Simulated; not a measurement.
# NbAgHf, a composed functional: a self-consistent calculation at fixed positions

Program: an electronic-structure code (development build), plane waves with its own PAW datasets. The cell is a known structure type with other elements put in, at an estimated volume. It was generated, and needn't be a real material.

## Input

Lengths are in Å, energies in eV and positions fractional. Keys for the starting density, mixing and convergence are left out.

```yaml
crystal:
  lattice:
    - [1.945524, 3.369746, 0.0]
    - [-1.945524, 3.369746, 0.0]
    - [0.0, 0.0, 6.309255]
  atoms:
    - { symbol: Nb, position: [0.3333, 0.3334, 0.226] }
    - { symbol: Ag, position: [0.3333, 0.3334, 0.631] }
    - { symbol: Hf, position: [0.0, 0.0, 0.0] }
kpoints:
  mp_grid: { grid: [3, 3, 2], shift: [0, 0, 0] }
magnetization:
  spin_polarized: false
scf:
  occupations: { method: fermi_dirac }
hamiltonian:
  pseudopotentials: { kind: paw }
  xc:
    exchange: pbe
    correlation: pbe
    exx: [{ coeff: 0.169, omega: 0.66 }, { coeff: 0.056 }]
basis:
  ecutwfc: 420
```

## Result

The hybrid ran on the mesh above. Its free energy and density were then corrected to a 5×5×3 mesh, by adding the change that a PBE run showed between the two meshes.

- Free energy: -27862.3857 eV per cell, -9287.4619 eV per atom (its zero depends on the PAW datasets)
- Valence electrons: 58
- k-points at the start of the run: 8
- Spin: not polarised

Electrons near each atom are the smooth valence density's integral over a sphere (radii in Å: Nb 1.40, Ag 1.40, Hf 1.40). The spheres may overlap, only waves up to 11 Å⁻¹ are summed, and the values aren't ionic charges.

| Atom | Electrons |
|---|---|
| Nb 1 | 11.43 |
| Ag 2 | 17.99 |
| Hf 3 | 24.04 |

Long-wave Fourier components of the smooth valence density, as its integral over the cell times exp(-iG·r), in electrons:

| h k l | d, Å | Re | Im |
|---|---|---|---|
| 0 0 1 | 6.309 | 13.3 | 1.63 |
| 0 1 0 | 3.370 | 7.97 | -18.4 |
| 1 0 0 | 3.370 | 7.98 | -18.4 |
| 1 1 0 | 3.370 | 7.98 | 18.4 |
| 0 0 2 | 3.155 | 10.2 | -15.4 |
| 0 1 1 | 2.972 | 23.2 | 5.07 |
| 0 1 -1 | 2.972 | 18.7 | 7.84 |
| 1 0 1 | 2.972 | 23.2 | 5.07 |
| 1 0 -1 | 2.972 | 18.7 | 7.84 |
| 1 1 1 | 2.972 | 18.7 | -7.84 |
| 1 1 -1 | 2.972 | 23.2 | -5.07 |
| 0 1 2 | 2.303 | 6.91 | 10.2 |
| 0 1 -2 | 2.303 | 26.5 | -1.10 |
| 1 0 2 | 2.303 | 6.90 | 10.2 |

This state isn't known to be the ground state.
